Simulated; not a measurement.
# Pd2LaAl3, PBE: a self-consistent calculation at fixed positions

Program: an electronic-structure code (development build), plane waves with its own PAW datasets. The cell is strained, with displaced atoms. It was generated, and needn't be a real material.

## Input

Lengths are in Å, energies in eV and positions fractional. Keys for the starting density, mixing and convergence are left out.

```yaml
crystal:
  lattice:
    - [5.413462, -0.047789, 0.059264]
    - [-2.748118, 4.921725, 0.023161]
    - [0.045476, 0.046778, 4.296278]
  atoms:
    - { symbol: Pd, position: [0.313616, 0.635434, 0.026628] }
    - { symbol: Pd, position: [0.618209, 0.297459, 0.990529] }
    - { symbol: La, position: [0.008384, 0.968583, 0.991778] }
    - { symbol: Al, position: [0.513575, 0.008601, 0.487026] }
    - { symbol: Al, position: [0.471669, 0.48595, 0.541404] }
    - { symbol: Al, position: [0.98965, 0.461307, 0.541249] }
kpoints:
  mp_grid: { grid: [4, 4, 4], shift: [0.5, 0.0, 0.5] }
magnetization:
  spin_polarized: false
scf:
  occupations: { method: fermi_dirac }
  lower_state_search: "off"
hamiltonian:
  pseudopotentials: { kind: paw }
  xc: pbe
basis:
  ecutwfc: 420
```

## Result

- Free energy: -21812.8697 eV per cell, -3635.4783 eV per atom (its zero depends on the PAW datasets)
- Energy extrapolated to zero smearing: -21812.8349 eV per cell
- Valence electrons: 56
- k-points at the start of the run: 32
- Spin: not polarised

Electrons near each atom are the smooth valence density's integral over a sphere (radii in Å: Pd 1.40, La 1.40, Al 1.40). The spheres may overlap, only waves up to 11 Å⁻¹ are summed, and the values aren't ionic charges.

| Atom | Electrons |
|---|---|
| Pd 1 | 17.42 |
| Pd 2 | 17.46 |
| La 3 | 8.23 |
| Al 4 | 2.20 |
| Al 5 | 2.28 |
| Al 6 | 2.24 |

Long-wave Fourier components of the smooth valence density, as the integral over the cell of the density times exp(-iG·r), in electrons:

| h k l | d, Å | Re | Im |
|---|---|---|---|
| 0 1 0 | 4.896 | -8.97 | -2.34 |
| 1 -1 0 | 4.772 | -7.74 | -1.29 |
| 1 0 0 | 4.702 | -11.4 | -4.09 |
| 0 0 1 | 4.295 | 31.1 | -0.60 |
| 0 1 1 | 3.264 | -4.31 | -0.52 |
| 1 0 1 | 3.219 | -11.0 | -2.58 |
| 1 -1 1 | 3.206 | -3.08 | -0.63 |
| 0 1 -1 | 3.194 | -8.88 | -2.42 |
| 1 -1 -1 | 3.179 | -8.13 | -2.31 |
| 1 0 -1 | 3.125 | -6.35 | -3.55 |
| 1 -2 0 | 2.817 | 24.3 | -6.26 |
| 1 1 0 | 2.774 | 22.7 | 9.50 |
| 2 -1 0 | 2.706 | 23.3 | 3.50 |
| 0 2 0 | 2.448 | -6.55 | -3.12 |

This state isn't known to be the ground state.
